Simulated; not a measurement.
# V2, r2SCAN: a self-consistent calculation at fixed positions

Program: an electronic-structure code (development build), plane waves with its own PAW datasets. The system is an isolated atom, molecule or cluster in a periodic box.

## Input

Lengths are in Å, energies in eV and positions fractional. Keys for the starting density, mixing and convergence are left out.

```yaml
crystal:
  lattice:
    - [12.559026, 0.0, 0.0]
    - [0.0, 11.393133, 0.0]
    - [0.0, 0.0, 9.828972]
  atoms:
    - { symbol: V, position: [0.79326, 0.399609, 0.58595] }
    - { symbol: V, position: [0.495493, 0.514528, 0.53373] }
kpoints:
  mp_grid: { grid: [1, 1, 1], shift: [0.0, 0.0, 0.0] }
magnetization:
  spin_polarized: false
scf:
  occupations: { method: gaussian, width: 0.0778 }
  lower_state_search: "off"
hamiltonian:
  pseudopotentials: { kind: paw }
  xc: r2scan
basis:
  ecutwfc: 500
```

## Result

- Free energy: -5818.8505 eV per cell, -2909.4253 eV per atom (its zero depends on the PAW datasets)
- Energy extrapolated to zero smearing: -5818.8302 eV per cell
- Valence electrons: 26
- k-points at the start of the run: 1
- Spin: not polarised

Electrons near each atom are the smooth valence density's integral over a sphere (radii in Å: V 1.40). The spheres may overlap, only waves up to 11 Å⁻¹ are summed, and the values aren't ionic charges.

| Atom | Electrons |
|---|---|
| V 1 | 11.47 |
| V 2 | 11.47 |

Long-wave Fourier components of the smooth valence density, as its integral over the cell times exp(-iG·r), in electrons:

| h k l | d, Å | Re | Im |
|---|---|---|---|
| 1 0 0 | 12.559 | -9.28 | 11.9 |
| 0 1 0 | 11.393 | -22.4 | -6.20 |
| 0 0 1 | 9.829 | -22.4 | 8.86 |
| 1 1 0 | 8.438 | 16.2 | -12.0 |
| 1 -1 0 | 8.438 | 2.60 | -6.26 |
| 1 0 1 | 7.740 | 3.11 | -10.5 |
| 1 0 -1 | 7.740 | 14.7 | -8.65 |
| 0 1 1 | 7.442 | 22.9 | -2.44 |
| 0 1 -1 | 7.442 | 16.3 | 12.3 |
| 1 1 1 | 6.402 | -8.95 | 14.4 |
| 1 1 -1 | 6.402 | -20.2 | 5.40 |
| 1 -1 1 | 6.402 | -0.05 | 2.77 |
| 1 -1 -1 | 6.402 | -6.87 | 7.09 |
| 2 0 0 | 6.279 | 1.57 | 6.32 |

This state isn't known to be the ground state.
